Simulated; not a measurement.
# V2Br6Rb2, r2SCAN: a self-consistent calculation at fixed positions

Program: an electronic-structure code (development build), plane waves with its own PAW datasets. The cell is a known structure type with other elements put in, at an estimated volume. It was generated, and needn't be a real material.

## Input

Lengths are in Å, energies in eV and positions fractional. Keys for the starting density, mixing and convergence are left out.

```yaml
crystal:
  lattice:
    - [0.0, 5.25383832, 5.25383832]
    - [5.25383832, 0.0, 5.25383832]
    - [5.25383832, 5.25383832, 0.0]
  atoms:
    - { symbol: V, position: [0.0, 0.0, 0.0], spin: 3.0 }
    - { symbol: V, position: [0.5, 0.5, 0.5], spin: -3.0 }
    - { symbol: Br, position: [0.75, 0.25, 0.25] }
    - { symbol: Br, position: [0.25, 0.75, 0.75] }
    - { symbol: Br, position: [0.25, 0.75, 0.25] }
    - { symbol: Br, position: [0.75, 0.25, 0.75] }
    - { symbol: Br, position: [0.25, 0.25, 0.75] }
    - { symbol: Br, position: [0.75, 0.75, 0.25] }
    - { symbol: Rb, position: [0.25, 0.25, 0.25] }
    - { symbol: Rb, position: [0.75, 0.75, 0.75] }
kpoints:
  mp_grid: { grid: [3, 3, 3], shift: [0.0, 0.0, 0.0] }
magnetization:
  spin_polarized: true
scf:
  occupations: { method: fermi_dirac, width: 0.0482 }
hamiltonian:
  pseudopotentials: { kind: paw }
  xc: r2scan
basis:
  ecutwfc: 500
```

## Result

- Free energy: -29162.6541 eV per cell, -2916.2654 eV per atom (its zero depends on the PAW datasets)
- Energy extrapolated to zero smearing: -29162.6541 eV per cell
- Valence electrons: 86
- k-points at the start of the run: 4
- Spin: collinear
- Total spin moment of the cell: about 0.0 μB

Electrons near each atom are the smooth valence density's integral over a sphere (radii in Å: V 1.40, Br 1.40, Rb 1.40). The spheres may overlap, only waves up to 11 Å⁻¹ are summed, and the values aren't ionic charges. The spin moments are the program's own, from other spheres that don't overlap.

| Atom | Electrons | Spin moment, μB |
|---|---|---|
| V 1 | 11.84 | 2.56 |
| V 2 | 11.84 | -2.56 |
| Br 3 | 6.18 | 0.00 |
| Br 4 | 6.18 | 0.00 |
| Br 5 | 6.18 | 0.00 |
| Br 6 | 6.18 | 0.00 |
| Br 7 | 6.18 | 0.00 |
| Br 8 | 6.18 | 0.00 |
| Rb 9 | 7.44 | 0.00 |
| Rb 10 | 7.44 | 0.00 |

Long-wave Fourier components of the smooth valence density, as its integral over the cell times exp(-iG·r), in electrons:

| h k l | d, Å | Re | Im |
|---|---|---|---|
| 0 1 1 | 5.254 | 19.0 | 0.00 |
| 1 0 1 | 5.254 | 19.0 | 0.00 |
| 1 1 0 | 5.254 | 19.0 | 0.00 |
| 0 1 -1 | 3.715 | 21.3 | 0.00 |
| 1 0 -1 | 3.715 | 21.3 | 0.00 |
| 1 1 2 | 3.715 | 21.3 | 0.00 |
| 1 -1 0 | 3.715 | 21.3 | 0.00 |
| 1 2 1 | 3.715 | 21.3 | 0.00 |
| 2 1 1 | 3.715 | 21.3 | 0.00 |
| 0 0 2 | 3.033 | -9.31 | 0.00 |
| 0 2 0 | 3.033 | -9.31 | 0.00 |
| 2 0 0 | 3.033 | -9.31 | 0.00 |
| 2 2 2 | 3.033 | -9.31 | 0.00 |
| 0 2 2 | 2.627 | 34.9 | 0.00 |

This state isn't known to be the ground state.
